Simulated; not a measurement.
# O2Pd2, PBEsol: a self-consistent calculation at fixed positions

Program: an electronic-structure code (development build), plane waves with its own PAW datasets. The cell is strained, with displaced atoms. It was generated, and needn't be a real material.

## Input

Lengths are in Å, energies in eV and positions fractional. Keys for the starting density, mixing and convergence are left out.

```yaml
crystal:
  lattice:
    - [3.061312, 0.071512, -0.002903]
    - [0.071512, 2.933732, -0.040962]
    - [-0.005105, -0.072023, 5.353453]
  atoms:
    - { symbol: O, position: [0.959098, 0.023422, 0.25151] }
    - { symbol: O, position: [0.951431, 0.00158, 0.75866] }
    - { symbol: Pd, position: [0.518939, 0.094413, 0.0059], spin: 1, spin_axis: [0.86619, 0.38113, -0.32319] }
    - { symbol: Pd, position: [0.974981, 0.454472, 0.459559], spin: 1, spin_axis: [0.08969, -0.62468, -0.77571] }
kpoints:
  mp_grid: { grid: [6, 6, 4], shift: [0.5, 0.5, 0.0] }
magnetization:
  noncollinear: true
  spin_orbit: false
scf:
  occupations: { method: fermi_dirac, width: 0.0519 }
hamiltonian:
  pseudopotentials: { kind: paw }
  xc: pbesol
basis:
  ecutwfc: 420
```

## Result

- Free energy: -14929.6419 eV per cell, -3732.4105 eV per atom (its zero depends on the PAW datasets)
- Energy extrapolated to zero smearing: -14929.6392 eV per cell
- Valence electrons: 48
- k-points at the start of the run: 72
- Spin: spinor wavefunctions, with every site's spin moment under 0.01 μB

Electrons near each atom are the smooth valence density's integral over a sphere (radii in Å: O 0.95, Pd 1.40). The spheres may overlap, only waves up to 11 Å⁻¹ are summed, and the values aren't ionic charges.

| Atom | Electrons |
|---|---|
| O 1 | 5.96 |
| O 2 | 5.63 |
| Pd 3 | 17.76 |
| Pd 4 | 18.16 |

Long-wave Fourier components of the smooth valence density, as the integral over the cell of the density times exp(-iG·r), in electrons:

| h k l | d, Å | Re | Im |
|---|---|---|---|
| 0 0 1 | 5.352 | 0.75 | -4.40 |
| 1 0 0 | 3.059 | 8.23 | 5.68 |
| 0 1 0 | 2.930 | 6.90 | -10.1 |
| 0 0 2 | 2.676 | 11.7 | 4.87 |
| 1 0 -1 | 2.657 | -20.3 | 1.93 |
| 1 0 1 | 2.655 | -19.8 | -2.47 |
| 0 1 -1 | 2.600 | 19.6 | -5.01 |
| 0 1 1 | 2.541 | 16.3 | -0.59 |
| 1 1 0 | 2.168 | -7.29 | 3.12 |
| 1 -1 0 | 2.067 | -8.78 | -0.36 |
| 1 1 -1 | 2.024 | 2.21 | 6.30 |
| 1 0 -2 | 2.015 | -6.23 | -4.29 |
| 1 0 2 | 2.013 | -7.44 | 4.86 |
| 0 1 -2 | 2.003 | -6.77 | -1.92 |

This state isn't known to be the ground state.
